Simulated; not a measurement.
# Ga4ErV2, r2SCAN: a self-consistent calculation at fixed positions

Program: an electronic-structure code (development build), plane waves with its own PAW datasets. The cell is strained, with displaced atoms. It was generated, and needn't be a real material.

## Input

Lengths are in Å, energies in eV and positions fractional. Keys for the starting density, mixing and convergence are left out.

```yaml
crystal:
  lattice:
    - [-0.001105, 0.000825, 5.335572]
    - [3.351125, -3.354581, 2.666573]
    - [3.352805, 3.355155, -2.667962]
  atoms:
    - { symbol: Ga, position: [0.311357, 0.99696, 0.612472], spin: 0.0 }
    - { symbol: Ga, position: [0.288926, 0.395618, 0.994261], spin: 0.0 }
    - { symbol: Ga, position: [0.692079, 0.00377, 0.39074], spin: 0.0 }
    - { symbol: Ga, position: [0.6947, 0.604984, 0.004048], spin: 0.0 }
    - { symbol: Er, position: [0.989387, 0.004274, 0.004044], spin: 3.0 }
    - { symbol: V, position: [0.741572, 0.497443, 0.490211], spin: 2.0 }
    - { symbol: V, position: [0.2532, 0.494971, 0.496813], spin: 2.0 }
kpoints:
  mp_grid: { grid: [4, 4, 4], shift: [0.0, 0.0, 0.0] }
magnetization:
  spin_polarized: true
scf:
  occupations: { method: fermi_dirac }
hamiltonian:
  pseudopotentials: { kind: paw }
  xc: r2scan
basis:
  ecutwfc: 500
```

## Result

- Free energy: -33097.9852 eV per cell, -4728.2836 eV per atom (its zero depends on the PAW datasets)
- Energy extrapolated to zero smearing: -33097.9033 eV per cell
- Valence electrons: 100
- k-points at the start of the run: 36
- Spin: collinear
- Total spin moment of the cell: about 3.1 μB

Electrons near each atom are the smooth valence density's integral over a sphere (radii in Å: Ga 1.40, Er 1.40, V 1.40). The spheres may overlap, only waves up to 11 Å⁻¹ are summed, and the values aren't ionic charges. The spin moments are the program's own, from other spheres that don't overlap.

| Atom | Electrons | Spin moment, μB |
|---|---|---|
| Ga 1 | 12.24 | 0.00 |
| Ga 2 | 12.25 | 0.00 |
| Ga 3 | 12.24 | 0.00 |
| Ga 4 | 12.25 | 0.00 |
| Er 5 | 19.86 | 2.94 |
| V 6 | 12.07 | -1.31 |
| V 7 | 12.07 | 1.36 |

Long-wave Fourier components of the smooth valence density, as its integral over the cell times exp(-iG·r), in electrons:

| h k l | d, Å | Re | Im |
|---|---|---|---|
| 0 0 1 | 4.743 | 1.79 | -1.05 |
| 0 1 0 | 4.742 | 1.23 | -1.02 |
| 1 0 0 | 4.177 | 2.51 | 0.91 |
| 1 1 -1 | 4.176 | 3.01 | 0.85 |
| 1 0 -1 | 4.176 | 3.98 | 1.27 |
| 1 1 0 | 4.174 | 2.98 | 0.43 |
| 0 1 -1 | 3.355 | 3.18 | -0.33 |
| 0 1 1 | 3.352 | 3.32 | 0.50 |
| 2 1 -1 | 2.668 | 32.1 | 2.90 |
| 1 -1 0 | 2.616 | 20.7 | 2.00 |
| 1 0 1 | 2.615 | 24.1 | 0.03 |
| 1 1 -2 | 2.615 | 22.2 | 1.10 |
| 1 2 -1 | 2.615 | 20.9 | 1.14 |
| 1 -1 -1 | 2.615 | 21.5 | 2.22 |

This state isn't known to be the ground state. An open f shell has many self-consistent states, and a run often ends in a higher one.
